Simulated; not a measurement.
# PrO3Ba, r2SCAN +U with spin-orbit coupling: a self-consistent calculation at fixed positions

Program: an electronic-structure code (development build), plane waves with its own PAW datasets. The cell is a known structure type with other elements put in, at an estimated volume. It was generated, and needn't be a real material.

## Input

Lengths are in Å, energies in eV and positions fractional. Keys for the starting density, mixing and convergence are left out.

```yaml
crystal:
  lattice:
    - [4.42982692, 0.0, 0.0]
    - [0.0, 4.42982692, 0.0]
    - [0.0, 0.0, 4.42982692]
  atoms:
    - { symbol: Pr, position: [0.0, 0.0, 0.0] }
    - { symbol: O, position: [0.5, 0.0, 0.0] }
    - { symbol: O, position: [0.0, 0.5, 0.0] }
    - { symbol: O, position: [0.0, 0.0, 0.5] }
    - { symbol: Ba, position: [0.5, 0.5, 0.5] }
kpoints:
  mp_grid: { grid: [4, 4, 4], shift: [0.0, 0.0, 0.0] }
magnetization:
  noncollinear: true
  spin_orbit: true
scf:
  occupations: { method: fermi_dirac }
hamiltonian:
  pseudopotentials: { kind: paw_fr }
  xc: r2scan
  hubbard:
    projectors: all-electron-ortho-atomic
    sites: [{ species: Pr, l: f, u_eff: 2.23 }]
    double_counting: amf
basis:
  ecutwfc: 500
```

## Result

- Free energy: -14598.4002 eV per cell, -2919.6800 eV per atom (its zero depends on the PAW datasets)
- Energy extrapolated to zero smearing: -14598.3310 eV per cell
- Valence electrons: 41
- k-points at the start of the run: 10
- Spin: spinor wavefunctions, with every site's spin moment under 0.01 μB

Electrons near each atom are the smooth valence density's integral over a sphere (radii in Å: Pr 1.40, O 0.95, Ba 1.40). The spheres may overlap, only waves up to 11 Å⁻¹ are summed, and the values aren't ionic charges.

| Atom | Electrons |
|---|---|
| Pr 1 | 10.73 |
| O 2 | 5.68 |
| O 3 | 5.68 |
| O 4 | 5.68 |
| Ba 5 | 7.28 |

Eigenvalues of the Hubbard occupation matrices (spin and orbital together):

- Pr 1 4f: 0.04 0.04 0.05 0.05 0.05 0.05 0.13 0.13 0.16 0.16 0.16 0.16 0.50 0.50

Long-wave Fourier components of the smooth valence density, as the integral over the cell of the density times exp(-iG·r), in electrons:

| h k l | d, Å | Re | Im |
|---|---|---|---|
| 0 0 1 | 4.430 | 8.11 | 0.00 |
| 0 1 0 | 4.430 | 8.11 | 0.00 |
| 1 0 0 | 4.430 | 8.11 | 0.00 |
| 0 1 1 | 3.132 | 4.86 | 0.00 |
| 0 1 -1 | 3.132 | 4.86 | 0.00 |
| 1 0 1 | 3.132 | 4.86 | 0.00 |
| 1 0 -1 | 3.132 | 4.86 | 0.00 |
| 1 1 0 | 3.132 | 4.86 | 0.00 |
| 1 -1 0 | 3.132 | 4.86 | 0.00 |
| 1 1 1 | 2.558 | -10.2 | 0.00 |
| 1 1 -1 | 2.558 | -10.2 | 0.00 |
| 1 -1 1 | 2.558 | -10.2 | 0.00 |
| 1 -1 -1 | 2.558 | -10.2 | 0.00 |
| 0 0 2 | 2.215 | 15.0 | 0.00 |

A later search on this cell and these settings reached a state 217 meV per atom lower, so the state above isn't the ground state. An open f shell has many self-consistent states, and a run often ends in a higher one.
